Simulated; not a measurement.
# Rb4P6, PBEsol: a self-consistent calculation at fixed positions

Program: an electronic-structure code (development build), plane waves with its own PAW datasets. The cell is a slab in vacuum. It was generated, and needn't be a real material.

## Input

Lengths are in Å, energies in eV and positions fractional. Keys for the starting density, mixing and convergence are left out.

```yaml
crystal:
  lattice:
    - [6.571343, 0.0, 0.0]
    - [2.926581, 8.224633, 0.0]
    - [0.0, 0.0, 18.387137]
  atoms:
    - { symbol: Rb, position: [0.266887, 0.071899, 0.083911] }
    - { symbol: Rb, position: [0.557736, 0.239475, 0.249845] }
    - { symbol: Rb, position: [0.159541, 0.588794, 0.086526] }
    - { symbol: Rb, position: [0.603075, 0.746408, 0.246272] }
    - { symbol: P, position: [0.004895, 0.340656, 0.209797] }
    - { symbol: P, position: [0.146845, 0.096536, 0.2622] }
    - { symbol: P, position: [0.803134, 0.949274, 0.108106] }
    - { symbol: P, position: [0.6602, 0.242046, 0.070852] }
    - { symbol: P, position: [0.780794, 0.418019, 0.106646] }
    - { symbol: P, position: [0.042897, 0.889917, 0.211376] }
kpoints:
  mp_grid: { grid: [3, 3, 1], shift: [0.5, 0.0, 0.0] }
magnetization:
  spin_polarized: false
scf:
  occupations: { method: methfessel_paxton, width: 0.0155 }
  lower_state_search: "off"
hamiltonian:
  pseudopotentials: { kind: paw }
  xc: pbesol
basis:
  ecutwfc: 420
```

## Result

- Free energy: -17310.1829 eV per cell, -1731.0183 eV per atom (its zero depends on the PAW datasets)
- Energy extrapolated to zero smearing: -17310.1829 eV per cell
- Valence electrons: 66
- k-points at the start of the run: 5
- Spin: not polarised

Electrons near each atom are the smooth valence density's integral over a sphere (radii in Å: Rb 1.40, P 1.39). The spheres may overlap, only waves up to 11 Å⁻¹ are summed, and the values aren't ionic charges.

| Atom | Electrons |
|---|---|
| Rb 1 | 7.48 |
| Rb 2 | 7.47 |
| Rb 3 | 7.46 |
| Rb 4 | 7.45 |
| P 5 | 4.44 |
| P 6 | 4.44 |
| P 7 | 4.24 |
| P 8 | 4.53 |
| P 9 | 4.60 |
| P 10 | 4.35 |

Long-wave Fourier components of the smooth valence density, as its integral over the cell times exp(-iG·r), in electrons:

| h k l | d, Å | Re | Im |
|---|---|---|---|
| 0 0 1 | 18.387 | 29.4 | -49.0 |
| 0 0 2 | 9.194 | -16.1 | -30.8 |
| 0 1 0 | 8.225 | 6.15 | -8.10 |
| 0 1 1 | 7.508 | -4.45 | -9.27 |
| 0 1 -1 | 7.508 | 6.04 | 1.50 |
| 1 0 0 | 6.191 | 1.16 | 0.51 |
| 0 1 2 | 6.130 | -6.72 | -0.19 |
| 0 1 -2 | 6.130 | -1.05 | 0.94 |
| 0 0 3 | 6.129 | -8.26 | -1.24 |
| 1 1 0 | 6.008 | 0.16 | -0.91 |
| 1 0 1 | 5.867 | 5.63 | -1.76 |
| 1 0 -1 | 5.867 | 1.78 | -2.26 |
| 1 1 1 | 5.711 | -1.80 | 3.26 |
| 1 1 -1 | 5.711 | 3.40 | 2.44 |

This state isn't known to be the ground state.
